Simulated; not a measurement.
# GaO6, PBE: a self-consistent calculation at fixed positions

Program: an electronic-structure code (development build), plane waves with its own PAW datasets. The system is an isolated atom, molecule or cluster in a periodic box.

## Input

Lengths are in Å, energies in eV and positions fractional. Keys for the starting density, mixing and convergence are left out.

```yaml
crystal:
  lattice:
    - [13.992693, 0.0, 0.0]
    - [0.0, 14.59017, 0.0]
    - [0.0, 0.0, 13.902133]
  atoms:
    - { symbol: Ga, position: [0.499720495, 0.499617454, 0.499545421] }
    - { symbol: O, position: [0.464744944, 0.402164293, 0.477213181] }
    - { symbol: O, position: [0.567015105, 0.463221611, 0.577932003] }
    - { symbol: O, position: [0.535872135, 0.597835707, 0.52264182] }
    - { symbol: O, position: [0.431629615, 0.538655551, 0.422067997] }
    - { symbol: O, position: [0.419336386, 0.510718632, 0.575271185] }
    - { symbol: O, position: [0.580663614, 0.489079277, 0.424149774] }
kpoints:
  mp_grid: { grid: [1, 1, 1], shift: [0.0, 0.0, 0.0] }
magnetization:
  spin_polarized: false
scf:
  occupations: { method: gaussian, width: 0.0373 }
  lower_state_search: "off"
hamiltonian:
  pseudopotentials: { kind: paw }
  xc: pbe
total_charge: -1
basis:
  ecutwfc: 420
```

## Result

- Free energy: -7158.1687 eV per cell, -1022.5955 eV per atom (its zero depends on the PAW datasets)
- Energy extrapolated to zero smearing: -7158.1321 eV per cell
- Valence electrons: 50
- k-points at the start of the run: 1
- Spin: not polarised

Electrons near each atom are the smooth valence density's integral over a sphere (radii in Å: Ga 1.40, O 0.95). The spheres may overlap, only waves up to 11 Å⁻¹ are summed, and the values aren't ionic charges.

| Atom | Electrons |
|---|---|
| Ga 1 | 20.50 |
| O 2 | 5.62 |
| O 3 | 5.61 |
| O 4 | 5.59 |
| O 5 | 5.60 |
| O 6 | 5.60 |
| O 7 | 5.60 |

Long-wave Fourier components of the smooth valence density, as its integral over the cell times exp(-iG·r), in electrons:

| h k l | d, Å | Re | Im |
|---|---|---|---|
| 0 1 0 | 14.590 | -46.5 | 0.03 |
| 1 0 0 | 13.993 | -46.1 | -0.05 |
| 0 0 1 | 13.902 | -46.1 | -0.07 |
| 1 1 0 | 10.099 | 42.8 | 0.03 |
| 1 -1 0 | 10.099 | 42.8 | 0.06 |
| 0 1 1 | 10.065 | 42.7 | 0.03 |
| 0 1 -1 | 10.065 | 42.8 | -0.08 |
| 1 0 1 | 9.862 | 42.6 | 0.10 |
| 1 0 -1 | 9.862 | 42.7 | -0.01 |
| 1 1 1 | 8.171 | -39.4 | -0.10 |
| 1 1 -1 | 8.171 | -39.4 | 0.03 |
| 1 -1 1 | 8.171 | -39.8 | -0.07 |
| 1 -1 -1 | 8.171 | -39.5 | -0.03 |
| 0 2 0 | 7.295 | 37.4 | -0.05 |

This state isn't known to be the ground state.
